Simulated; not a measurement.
# Au3Mn, r2SCAN: a self-consistent calculation at fixed positions

Program: an electronic-structure code (development build), plane waves with its own PAW datasets. The cell is a known structure type with other elements put in, then strained and with its atoms displaced. It was generated, and needn't be a real material.

## Input

Lengths are in Å, energies in eV and positions fractional. Keys for the starting density, mixing and convergence are left out.

```yaml
crystal:
  lattice:
    - [4.249484, -0.0013, -0.000823]
    - [-0.0013, 4.251318, 0.006025]
    - [-0.000823, 0.006025, 4.252129]
  atoms:
    - { symbol: Au, position: [0.936838, 0.529071, 0.534051] }
    - { symbol: Au, position: [0.561029, 0.040482, 0.52238] }
    - { symbol: Au, position: [0.543097, 0.490612, 0.937326] }
    - { symbol: Mn, position: [0.048621, 0.135402, 0.995605] }
kpoints:
  mp_grid: { grid: [4, 4, 4], shift: [0.5, 0.0, 0.0] }
magnetization:
  spin_polarized: false
scf:
  occupations: { method: fermi_dirac }
  lower_state_search: "off"
hamiltonian:
  pseudopotentials: { kind: paw }
  xc: r2scan
basis:
  ecutwfc: 500
```

## Result

- Free energy: -43389.6883 eV per cell, -10847.4221 eV per atom (its zero depends on the PAW datasets)
- Energy extrapolated to zero smearing: -43389.5830 eV per cell
- Valence electrons: 72
- k-points at the start of the run: 32
- Spin: not polarised

Electrons near each atom are the smooth valence density's integral over a sphere (radii in Å: Au 1.40, Mn 1.40). The spheres may overlap, only waves up to 11 Å⁻¹ are summed, and the values aren't ionic charges.

| Atom | Electrons |
|---|---|
| Au 1 | 18.03 |
| Au 2 | 17.90 |
| Au 3 | 18.04 |
| Mn 4 | 14.10 |

Long-wave Fourier components of the smooth valence density, as its integral over the cell times exp(-iG·r), in electrons:

| h k l | d, Å | Re | Im |
|---|---|---|---|
| 0 0 1 | 4.252 | -3.20 | 11.2 |
| 0 1 0 | 4.251 | -6.92 | -11.2 |
| 1 0 0 | 4.250 | -2.65 | 11.5 |
| 0 1 1 | 3.011 | -3.56 | -12.8 |
| 1 -1 0 | 3.006 | -1.56 | -3.29 |
| 1 0 -1 | 3.006 | 2.33 | -5.73 |
| 1 0 1 | 3.005 | -3.06 | -12.2 |
| 1 1 0 | 3.005 | -5.29 | -7.44 |
| 0 1 -1 | 3.002 | -4.47 | -2.48 |
| 1 -1 -1 | 2.457 | 31.1 | 5.05 |
| 1 1 1 | 2.456 | 29.4 | -13.1 |
| 1 -1 1 | 2.452 | 35.0 | 6.34 |
| 1 1 -1 | 2.452 | 28.1 | -14.3 |
| 0 0 2 | 2.126 | 28.1 | 0.55 |

This state isn't known to be the ground state.
